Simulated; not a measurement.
# Cl8Tl2PdHg2, PBE: a self-consistent calculation at fixed positions

Program: an electronic-structure code (development build), plane waves with its own PAW datasets. The cell is strained, with displaced atoms. It was generated, and needn't be a real material.

## Input

Lengths are in Å, energies in eV and positions fractional. Keys for the starting density, mixing and convergence are left out.

```yaml
crystal:
  lattice:
    - [5.559487, 3.409034, 0.005947]
    - [5.475615, -3.267444, -0.020315]
    - [3.146308, 0.004298, -9.065221]
  atoms:
    - { symbol: Cl, position: [0.91758, 0.891562, 0.700128] }
    - { symbol: Cl, position: [0.067113, 0.103078, 0.302478] }
    - { symbol: Tl, position: [0.360215, 0.431676, 0.844476] }
    - { symbol: Tl, position: [0.617541, 0.583327, 0.170649] }
    - { symbol: Pd, position: [0.040217, 0.966343, 0.007237] }
    - { symbol: Cl, position: [0.356087, 0.32083, 0.480335] }
    - { symbol: Cl, position: [0.665001, 0.632791, 0.519827] }
    - { symbol: Hg, position: [0.111692, 0.115803, 0.632842] }
    - { symbol: Hg, position: [0.880879, 0.869233, 0.383141] }
    - { symbol: Cl, position: [0.955921, 0.396797, 0.867197] }
    - { symbol: Cl, position: [0.658113, 0.100514, 0.099139] }
    - { symbol: Cl, position: [0.117789, 0.609372, 0.107905] }
    - { symbol: Cl, position: [0.341892, 0.920455, 0.863641] }
kpoints:
  mp_grid: { grid: [3, 3, 2], shift: [0.5, 0.0, 0.5] }
magnetization:
  spin_polarized: false
scf:
  occupations: { method: fermi_dirac }
  lower_state_search: "off"
hamiltonian:
  pseudopotentials: { kind: paw }
  xc: pbe
basis:
  ecutwfc: 420
```

## Result

- Free energy: -66130.5935 eV per cell, -5086.9687 eV per atom (its zero depends on the PAW datasets)
- Energy extrapolated to zero smearing: -66130.5932 eV per cell
- Valence electrons: 140
- k-points at the start of the run: 9
- Spin: not polarised

Electrons near each atom are the smooth valence density's integral over a sphere (radii in Å: Cl 1.28, Tl 1.40, Pd 1.40, Hg 1.40). The spheres may overlap, only waves up to 11 Å⁻¹ are summed, and the values aren't ionic charges.

| Atom | Electrons |
|---|---|
| Cl 1 | 6.33 |
| Cl 2 | 6.31 |
| Tl 3 | 11.20 |
| Tl 4 | 11.11 |
| Pd 5 | 17.99 |
| Cl 6 | 6.18 |
| Cl 7 | 6.17 |
| Hg 8 | 18.66 |
| Hg 9 | 18.63 |
| Cl 10 | 6.21 |
| Cl 11 | 6.30 |
| Cl 12 | 6.43 |
| Cl 13 | 6.56 |

Long-wave Fourier components of the smooth valence density, as its integral over the cell times exp(-iG·r), in electrons:

| h k l | d, Å | Re | Im |
|---|---|---|---|
| 0 0 1 | 9.061 | 4.71 | 1.93 |
| 1 0 0 | 5.689 | 33.6 | -5.71 |
| 0 1 0 | 5.553 | 24.4 | 3.99 |
| 1 1 1 | 5.338 | 29.3 | -1.01 |
| 1 0 1 | 5.244 | 20.2 | -5.24 |
| 1 1 0 | 5.209 | 19.7 | 0.78 |
| 0 1 1 | 5.173 | 10.3 | 3.29 |
| 0 0 2 | 4.530 | 9.20 | 0.00 |
| 1 0 -1 | 4.482 | -27.6 | -9.64 |
| 0 1 -1 | 4.392 | -23.4 | 0.95 |
| 1 1 2 | 4.164 | -19.6 | 0.74 |
| 1 1 -1 | 3.985 | 3.07 | 3.17 |
| 1 0 2 | 3.887 | 5.71 | -1.46 |
| 0 1 2 | 3.873 | 2.47 | 0.24 |

This state isn't known to be the ground state.
